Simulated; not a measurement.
# O7Be4Te, PBE: a self-consistent calculation at fixed positions

Program: an electronic-structure code (development build), plane waves with its own PAW datasets. The cell is a slab in vacuum. It was generated, and needn't be a real material.

## Input

Lengths are in Å, energies in eV and positions fractional. Keys for the starting density, mixing and convergence are left out.

```yaml
crystal:
  lattice:
    - [5.533649, 0.0, 0.0]
    - [2.658088, -4.788555, 0.0]
    - [0.0, 0.0, 13.001521]
  atoms:
    - { symbol: O, position: [0.905536, 0.01543, 0.185702] }
    - { symbol: O, position: [0.393527, 0.50791, 0.192176] }
    - { symbol: O, position: [0.954826, 0.494338, 0.187154] }
    - { symbol: O, position: [0.72168, 0.771944, 0.038562] }
    - { symbol: O, position: [0.254122, 0.798516, 0.026465] }
    - { symbol: O, position: [0.439002, 0.954886, 0.184236] }
    - { symbol: O, position: [0.77829, 0.277614, 0.021932] }
    - { symbol: Be, position: [0.757237, 0.809842, 0.12911] }
    - { symbol: Be, position: [0.91266, 0.990336, 0.313976] }
    - { symbol: Be, position: [0.236669, 0.751859, 0.145294] }
    - { symbol: Be, position: [0.714065, 0.318822, 0.135565] }
    - { symbol: Te, position: [0.194092, 0.355141, 0.267309] }
kpoints:
  mp_grid: { grid: [4, 4, 1], shift: [0.0, 0.0, 0.0] }
magnetization:
  spin_polarized: false
scf:
  occupations: { method: fermi_dirac }
  lower_state_search: "off"
hamiltonian:
  pseudopotentials: { kind: paw }
  xc: pbe
basis:
  ecutwfc: 420
```

## Result

- Free energy: -11308.9516 eV per cell, -942.4126 eV per atom (its zero depends on the PAW datasets)
- Energy extrapolated to zero smearing: -11308.8114 eV per cell
- Valence electrons: 66
- k-points at the start of the run: 10
- Spin: not polarised

Electrons near each atom are the smooth valence density's integral over a sphere (radii in Å: O 0.95, Be 1.31, Te 1.40). The spheres may overlap, only waves up to 11 Å⁻¹ are summed, and the values aren't ionic charges.

| Atom | Electrons |
|---|---|
| O 1 | 5.80 |
| O 2 | 5.97 |
| O 3 | 6.16 |
| O 4 | 5.59 |
| O 5 | 5.31 |
| O 6 | 5.57 |
| O 7 | 5.36 |
| Be 8 | 5.62 |
| Be 9 | 1.81 |
| Be 10 | 5.15 |
| Be 11 | 3.97 |
| Te 12 | 15.43 |

Long-wave Fourier components of the smooth valence density, as the integral over the cell of the density times exp(-iG·r), in electrons:

| h k l | d, Å | Re | Im |
|---|---|---|---|
| 0 0 1 | 13.002 | 28.0 | -45.9 |
| 0 0 2 | 6.501 | -15.1 | -22.2 |
| 1 0 0 | 4.838 | 5.29 | -5.66 |
| 0 1 0 | 4.789 | -5.23 | -2.20 |
| 1 1 0 | 4.744 | -5.29 | 1.47 |
| 1 0 1 | 4.534 | -10.6 | 1.62 |
| 1 0 -1 | 4.534 | 9.07 | 11.6 |
| 0 1 1 | 4.494 | -4.07 | 13.3 |
| 0 1 -1 | 4.494 | 8.13 | 0.59 |
| 1 1 1 | 4.457 | 10.3 | 5.66 |
| 1 1 -1 | 4.457 | 1.52 | -13.6 |
| 0 0 3 | 4.334 | -4.01 | 10.1 |
| 1 0 2 | 3.881 | 0.13 | 16.3 |
| 1 0 -2 | 3.881 | -8.79 | 13.8 |

This state isn't known to be the ground state.
